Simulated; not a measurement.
# BiNaF6, ωPBEh: a self-consistent calculation at fixed positions

Program: an electronic-structure code (development build), plane waves with its own PAW datasets. The cell matches entry 1527497 of the Crystallography Open Database, at 1.032 times its volume per atom.

## Input

Lengths are in Å, energies in eV and positions fractional. Keys for the starting density, mixing and convergence are left out.

```yaml
crystal:
  lattice:
    - [5.525803, 0.0, 0.0]
    - [-2.762902, 4.785489, 0.0]
    - [0.0, -3.190323, 5.10675]
  atoms:
    - { symbol: Bi, position: [0.0, 0.0, 0.0] }
    - { symbol: Na, position: [0.5, 0.0, 0.5] }
    - { symbol: F, position: [0.399, 0.214, 0.24] }
    - { symbol: F, position: [0.026, 0.425, 0.24] }
    - { symbol: F, position: [0.815, 0.841, 0.24] }
    - { symbol: F, position: [0.601, 0.786, 0.76] }
    - { symbol: F, position: [0.974, 0.575, 0.76] }
    - { symbol: F, position: [0.185, 0.159, 0.76] }
kpoints:
  mp_grid: { grid: [2, 3, 2], shift: [0, 0, 0] }
magnetization:
  spin_polarized: false
scf:
  occupations: { method: cold, width: 0.0179 }
hamiltonian:
  pseudopotentials: { kind: paw }
  xc: wpbeh
basis:
  ecutwfc: 420
```

## Result

The hybrid ran on the mesh above. Its free energy and density were then corrected to a 4×5×4 mesh, by adding the change that a PBE run showed between the two meshes.

- Free energy: -18725.9033 eV per cell, -2340.7379 eV per atom (its zero depends on the PAW datasets)
- Valence electrons: 66
- k-points at the start of the run: 8
- Spin: not polarised

Electrons near each atom are the smooth valence density's integral over a sphere (radii in Å: Bi 1.40, Na 1.40, F 0.96). The spheres may overlap, only waves up to 11 Å⁻¹ are summed, and the values aren't ionic charges.

| Atom | Electrons |
|---|---|
| Bi 1 | 13.02 |
| Na 2 | 8.12 |
| F 3 | 6.69 |
| F 4 | 6.69 |
| F 5 | 6.69 |
| F 6 | 6.69 |
| F 7 | 6.69 |
| F 8 | 6.69 |

Long-wave Fourier components of the smooth valence density, as its integral over the cell times exp(-iG·r), in electrons:

| h k l | d, Å | Re | Im |
|---|---|---|---|
| 0 0 1 | 5.107 | 5.87 | 0.00 |
| 0 1 -1 | 4.568 | 10.4 | 0.00 |
| 1 0 0 | 4.568 | 10.4 | 0.00 |
| 1 -1 0 | 4.568 | 10.4 | 0.00 |
| 0 1 0 | 4.059 | 15.5 | 0.00 |
| 1 -1 1 | 4.059 | 15.5 | 0.00 |
| 1 0 -1 | 4.059 | 15.5 | 0.00 |
| 0 1 -2 | 2.990 | 16.5 | 0.00 |
| 1 0 1 | 2.990 | 16.5 | 0.00 |
| 1 -1 -1 | 2.990 | 16.5 | 0.00 |
| 1 -2 1 | 2.763 | -0.26 | 0.00 |
| 1 1 -1 | 2.763 | -0.26 | 0.00 |
| 2 -1 0 | 2.763 | -0.26 | 0.00 |
| 0 1 1 | 2.580 | -5.72 | 0.00 |

This state isn't known to be the ground state.
